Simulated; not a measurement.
# Ni2P2, r2SCAN with spin-orbit coupling: a self-consistent calculation at fixed positions

Program: an electronic-structure code (development build), plane waves with its own PAW datasets. The cell is a known structure type with other elements put in, then strained and with its atoms displaced. It was generated, and needn't be a real material.

## Input

Lengths are in Å, energies in eV and positions fractional. Keys for the starting density, mixing and convergence are left out.

```yaml
crystal:
  lattice:
    - [1.782723, 2.970485, -0.01091]
    - [-1.77009, 2.963192, -0.000122]
    - [-0.015411, -0.009099, 5.005818]
  atoms:
    - { symbol: Ni, position: [0.998344, 0.996687, 0.997221], spin: 2, spin_axis: [-0.00308, -0.00182, 0.99999] }
    - { symbol: Ni, position: [0.005159, 0.982134, 0.488724], spin: 2, spin_axis: [-0.00308, -0.00182, 0.99999] }
    - { symbol: P, position: [0.346425, 0.341236, 0.237432] }
    - { symbol: P, position: [0.692667, 0.641983, 0.74003] }
kpoints:
  mp_grid: { grid: [6, 6, 4], shift: [0.5, 0.0, 0.0] }
magnetization:
  noncollinear: true
  spin_orbit: true
scf:
  occupations: { method: fermi_dirac, width: 0.0111 }
hamiltonian:
  pseudopotentials: { kind: paw_fr }
  xc: r2scan
basis:
  ecutwfc: 500
```

## Result

- Free energy: -13206.8748 eV per cell, -3301.7187 eV per atom (its zero depends on the PAW datasets)
- Energy extrapolated to zero smearing: -13206.8745 eV per cell
- Valence electrons: 46
- k-points at the start of the run: 144
- Spin: spinor wavefunctions, with every site's spin moment under 0.01 μB

Electrons near each atom are the smooth valence density's integral over a sphere (radii in Å: Ni 1.38, P 1.39). The spheres may overlap, only waves up to 11 Å⁻¹ are summed, and the values aren't ionic charges.

| Atom | Electrons |
|---|---|
| Ni 1 | 18.15 |
| Ni 2 | 18.12 |
| P 3 | 4.73 |
| P 4 | 4.69 |

Long-wave Fourier components of the smooth valence density, as its integral over the cell times exp(-iG·r), in electrons:

| h k l | d, Å | Re | Im |
|---|---|---|---|
| 0 0 1 | 5.006 | 0.09 | -0.86 |
| 1 0 0 | 3.054 | 25.8 | -0.08 |
| 0 1 0 | 3.043 | 25.2 | 1.71 |
| 1 1 0 | 2.967 | 25.5 | 1.63 |
| 1 0 -1 | 2.615 | 2.15 | 0.82 |
| 0 1 1 | 2.604 | -1.70 | -2.07 |
| 1 0 1 | 2.599 | -2.09 | -0.03 |
| 0 1 -1 | 2.596 | 1.89 | -0.52 |
| 1 1 -1 | 2.556 | -1.99 | 0.34 |
| 1 1 1 | 2.548 | 2.10 | -1.27 |
| 0 0 2 | 2.503 | 22.5 | 1.86 |
| 1 0 -2 | 1.943 | 20.4 | -2.06 |
| 0 1 2 | 1.936 | 20.2 | 3.16 |
| 0 1 -2 | 1.930 | 20.5 | -0.45 |

This state isn't known to be the ground state.
